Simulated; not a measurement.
# Cl6Ru2, PBE +U with spin-orbit coupling: a self-consistent calculation at fixed positions

Program: an electronic-structure code (development build), plane waves with its own PAW datasets. The cell is strained, with displaced atoms. It was generated, and needn't be a real material.

## Input

Lengths are in Å, energies in eV and positions fractional. Keys for the starting density, mixing and convergence are left out.

```yaml
crystal:
  lattice:
    - [6.112163, 0.010458, -0.002048]
    - [-3.047025, 5.283234, 0.024155]
    - [-0.001891, 0.024651, 5.713824]
  atoms:
    - { symbol: Cl, position: [0.297336, 0.059993, 0.235903] }
    - { symbol: Cl, position: [0.25073, 0.282812, 0.753899] }
    - { symbol: Cl, position: [0.04103, 0.338165, 0.268654] }
    - { symbol: Cl, position: [0.697865, 0.026466, 0.707872] }
    - { symbol: Cl, position: [0.738858, 0.704905, 0.264086] }
    - { symbol: Cl, position: [0.983618, 0.687754, 0.690738] }
    - { symbol: Ru, position: [0.033527, 0.035522, 0.035434], spin: 2, spin_axis: [-0.00033, 0.00431, 0.99999] }
    - { symbol: Ru, position: [0.996247, 0.997777, 0.501137], spin: 2, spin_axis: [-0.00033, 0.00431, 0.99999] }
kpoints:
  mp_grid: { grid: [4, 4, 3], shift: [0.0, 0.0, 0.5] }
magnetization:
  noncollinear: true
  spin_orbit: true
scf:
  occupations: { method: cold, width: 0.0471 }
hamiltonian:
  pseudopotentials: { kind: paw_fr }
  xc: pbe
  hubbard:
    sites: [{ species: Ru, l: d, u_eff: 2.58 }]
    projectors: all-electron-ortho-atomic
basis:
  ecutwfc: 420
```

## Result

- Free energy: -18234.1877 eV per cell, -2279.2735 eV per atom (its zero depends on the PAW datasets)
- Energy extrapolated to zero smearing: -18234.1877 eV per cell
- Valence electrons: 74
- k-points at the start of the run: 48
- Spin: spinor wavefunctions
- Total spin moment of the cell: about (-0.2, -0.3, 1.8) μB

Electrons near each atom are the smooth valence density's integral over a sphere (radii in Å: Cl 1.28, Ru 1.40). The spheres may overlap, only waves up to 11 Å⁻¹ are summed, and the values aren't ionic charges. The spin moments are the program's own, under a smooth weight round each atom that overlaps its neighbours', so an atom can show some of a neighbour's spin and they needn't add up to the total.

| Atom | Electrons | Spin moment (x, y, z), μB |
|---|---|---|
| Cl 1 | 6.84 | -0.01, -0.01, 0.12 |
| Cl 2 | 6.53 | 0.00, -0.01, 0.06 |
| Cl 3 | 6.32 | 0.00, -0.01, 0.05 |
| Cl 4 | 6.27 | -0.01, -0.02, 0.07 |
| Cl 5 | 6.43 | 0.00, 0.00, 0.09 |
| Cl 6 | 6.34 | -0.01, -0.03, 0.09 |
| Ru 7 | 15.95 | -0.03, -0.05, 0.50 |
| Ru 8 | 15.94 | -0.09, -0.14, 0.68 |

Eigenvalues of the Hubbard occupation matrices (spin and orbital together):

- Ru 7 4d: 0.40 0.43 0.45 0.47 0.51 0.90 0.96 0.97 0.97 0.98
- Ru 8 4d: 0.40 0.46 0.48 0.49 0.50 0.73 0.97 0.97 0.98 0.98

Long-wave Fourier components of the smooth valence density, as the integral over the cell of the density times exp(-iG·r), in electrons:

| h k l | d, Å | Re | Im |
|---|---|---|---|
| 0 0 1 | 5.714 | -4.49 | -3.36 |
| 1 0 0 | 5.300 | 33.3 | -3.30 |
| 0 1 0 | 5.288 | 29.1 | -5.37 |
| 1 -1 0 | 5.284 | 32.0 | -0.37 |
| 0 1 1 | 3.898 | -0.81 | -5.42 |
| 1 0 1 | 3.893 | -3.92 | -7.14 |
| 1 -1 -1 | 3.889 | 2.51 | 4.65 |
| 1 0 -1 | 3.878 | -0.85 | -2.31 |
| 1 -1 1 | 3.870 | -1.15 | -5.07 |
| 0 1 -1 | 3.864 | 0.07 | -3.03 |
| 1 1 0 | 3.058 | 4.81 | -2.93 |
| 2 -1 0 | 3.056 | 13.8 | -3.50 |
| 1 -2 0 | 3.049 | 10.5 | 1.64 |
| 0 0 2 | 2.857 | -0.62 | -7.13 |

This state isn't known to be the ground state.
